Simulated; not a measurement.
# Pb4Te2O10, r2SCAN: a self-consistent calculation at fixed positions

Program: an electronic-structure code (development build), plane waves with its own PAW datasets. The cell is a slab in vacuum. It was generated, and needn't be a real material.

## Input

Lengths are in Å, energies in eV and positions fractional. Keys for the starting density, mixing and convergence are left out.

```yaml
crystal:
  lattice:
    - [5.773679, 0.0, 0.0]
    - [-2.892964, 6.61132, 0.0]
    - [0.0, 0.0, 22.7397188]
  atoms:
    - { symbol: Pb, position: [0.5622, 0.10095, 0.58881869] }
    - { symbol: Pb, position: [0.403333, 0.791611, 0.4465885] }
    - { symbol: Pb, position: [0.891379, 0.766281, 0.58277154] }
    - { symbol: Pb, position: [0.718206, 0.412778, 0.44386973] }
    - { symbol: Te, position: [0.225971, 0.431192, 0.58354881] }
    - { symbol: Te, position: [0.034274, 0.093566, 0.4416757] }
    - { symbol: O, position: [0.98845, 0.179398, 0.6262047] }
    - { symbol: O, position: [0.0242, 0.862472, 0.48918872] }
    - { symbol: O, position: [0.451156, 0.64773, 0.54467274] }
    - { symbol: O, position: [0.001415, 0.306739, 0.40734041] }
    - { symbol: O, position: [0.256781, 0.249826, 0.51294693] }
    - { symbol: O, position: [0.874774, 0.966066, 0.3737953] }
    - { symbol: O, position: [0.699316, 0.054715, 0.48102697] }
    - { symbol: O, position: [0.537546, 0.382124, 0.62210584] }
    - { symbol: O, position: [0.348899, 0.132128, 0.41389262] }
    - { symbol: O, position: [0.965326, 0.456375, 0.54476438] }
kpoints:
  mp_grid: { grid: [4, 3, 1], shift: [0.5, 0.5, 0.0] }
magnetization:
  spin_polarized: false
scf:
  occupations: { method: cold, width: 0.081 }
  lower_state_search: "off"
hamiltonian:
  pseudopotentials: { kind: paw }
  xc: r2scan
efield:
  axis: 3
  dipole_correction: true
  amplitude: -0.047
basis:
  ecutwfc: 500
```

## Result

- Free energy: -67346.0031 eV per cell, -4209.1252 eV per atom (its zero depends on the PAW datasets)
- Energy extrapolated to zero smearing: -67346.0028 eV per cell
- Valence electrons: 148
- k-points at the start of the run: 6
- Spin: not polarised

Electrons near each atom are the smooth valence density's integral over a sphere (radii in Å: Pb 1.40, Te 1.40, O 0.95). The spheres may overlap, only waves up to 11 Å⁻¹ are summed, and the values aren't ionic charges.

| Atom | Electrons |
|---|---|
| Pb 1 | 11.82 |
| Pb 2 | 11.85 |
| Pb 3 | 11.79 |
| Pb 4 | 11.81 |
| Te 5 | 14.91 |
| Te 6 | 15.48 |
| O 7 | 5.57 |
| O 8 | 5.70 |
| O 9 | 5.77 |
| O 10 | 5.79 |
| O 11 | 5.67 |
| O 12 | 5.63 |
| O 13 | 5.72 |
| O 14 | 5.57 |
| O 15 | 5.76 |
| O 16 | 5.77 |

Long-wave Fourier components of the smooth valence density, as the integral over the cell of the density times exp(-iG·r), in electrons:

| h k l | d, Å | Re | Im |
|---|---|---|---|
| 0 0 1 | 22.740 | -130 | 7.49 |
| 0 0 2 | 11.370 | 84.1 | -9.74 |
| 0 0 3 | 7.580 | -28.6 | 4.69 |
| 0 1 0 | 6.611 | 8.65 | -21.3 |
| 0 1 1 | 6.348 | -5.59 | 5.15 |
| 0 1 -1 | 6.348 | -8.76 | 28.7 |
| 0 1 2 | 5.715 | 3.42 | 13.4 |
| 0 1 -2 | 5.715 | 4.07 | -25.4 |
| 0 0 4 | 5.685 | -16.5 | 5.50 |
| 1 -1 0 | 5.293 | 11.1 | 11.7 |
| 1 0 0 | 5.289 | 11.8 | -0.40 |
| 1 -1 1 | 5.155 | -8.39 | -9.66 |
| 1 -1 -1 | 5.155 | -8.46 | -10.0 |
| 1 0 1 | 5.152 | -8.14 | -3.68 |

This state isn't known to be the ground state.
